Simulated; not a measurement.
# O4K2Ni2, PBE +U: a self-consistent calculation at fixed positions

Program: an electronic-structure code (development build), plane waves with its own PAW datasets. The cell is a known structure type with other elements put in, then strained and with its atoms displaced. It was generated, and needn't be a real material.

## Input

Lengths are in Å, energies in eV and positions fractional. Keys for the starting density, mixing and convergence are left out.

```yaml
crystal:
  lattice:
    - [3.920494, -0.016929, 0.027357]
    - [-0.016929, 3.833947, 0.02643]
    - [0.056766, 0.054844, 7.660098]
  atoms:
    - { symbol: O, position: [0.73618, 0.254859, 0.001612], spin: 0.0 }
    - { symbol: O, position: [0.249142, 0.721528, 0.992652], spin: 0.0 }
    - { symbol: K, position: [0.21684, 0.262485, 0.651168], spin: 0.0 }
    - { symbol: K, position: [0.748045, 0.745237, 0.343161], spin: 0.0 }
    - { symbol: Ni, position: [0.245348, 0.226759, 0.073741], spin: 2.0 }
    - { symbol: Ni, position: [0.777764, 0.781704, 0.927559], spin: -2.0 }
    - { symbol: O, position: [0.224586, 0.249453, 0.331821], spin: 0.0 }
    - { symbol: O, position: [0.752033, 0.740345, 0.693303], spin: 0.0 }
kpoints:
  mp_grid: { grid: [5, 5, 3], shift: [0.5, 0.5, 0.0] }
magnetization:
  spin_polarized: true
scf:
  occupations: { method: fermi_dirac, width: 0.012 }
hamiltonian:
  pseudopotentials: { kind: paw }
  xc: pbe
  hubbard:
    projectors: all-electron-ortho-atomic
    sites: [{ species: Ni, l: d, u_eff: 4.55 }]
basis:
  ecutwfc: 420
```

## Result

- Free energy: -17018.2227 eV per cell, -2127.2778 eV per atom (its zero depends on the PAW datasets)
- Energy extrapolated to zero smearing: -17018.2211 eV per cell
- Valence electrons: 78
- k-points at the start of the run: 38
- Spin: collinear
- Total spin moment of the cell: about -0.3 μB

Electrons near each atom are the smooth valence density's integral over a sphere (radii in Å: O 0.95, K 1.40, Ni 1.38). The spheres may overlap, only waves up to 11 Å⁻¹ are summed, and the values aren't ionic charges. The spin moments are the program's own, from other spheres that don't overlap.

| Atom | Electrons | Spin moment, μB |
|---|---|---|
| O 1 | 5.65 | -0.09 |
| O 2 | 5.64 | -0.03 |
| K 3 | 7.92 | 0.00 |
| K 4 | 7.88 | 0.00 |
| Ni 5 | 17.76 | 1.52 |
| Ni 6 | 18.16 | -1.53 |
| O 7 | 5.50 | 0.53 |
| O 8 | 5.53 | -0.57 |

Long-wave Fourier components of the smooth valence density, as its integral over the cell times exp(-iG·r), in electrons:

| h k l | d, Å | Re | Im |
|---|---|---|---|
| 0 0 1 | 7.659 | 28.1 | 0.29 |
| 1 0 0 | 3.920 | 4.70 | -0.06 |
| 0 1 0 | 3.833 | 3.07 | -0.27 |
| 0 0 2 | 3.829 | 17.1 | 1.12 |
| 1 0 1 | 3.510 | -10.7 | 1.94 |
| 1 0 -1 | 3.469 | 13.0 | -0.70 |
| 0 1 1 | 3.448 | -8.42 | 0.49 |
| 0 1 -1 | 3.409 | 16.0 | 0.96 |
| 1 0 2 | 2.759 | -21.6 | -0.28 |
| 1 -1 0 | 2.753 | 34.8 | 0.64 |
| 1 1 0 | 2.729 | -33.7 | 1.79 |
| 0 1 2 | 2.729 | -20.7 | -0.45 |
| 1 0 -2 | 2.720 | 22.6 | -2.37 |
| 0 1 -2 | 2.690 | 24.8 | -2.11 |

This state isn't known to be the ground state.
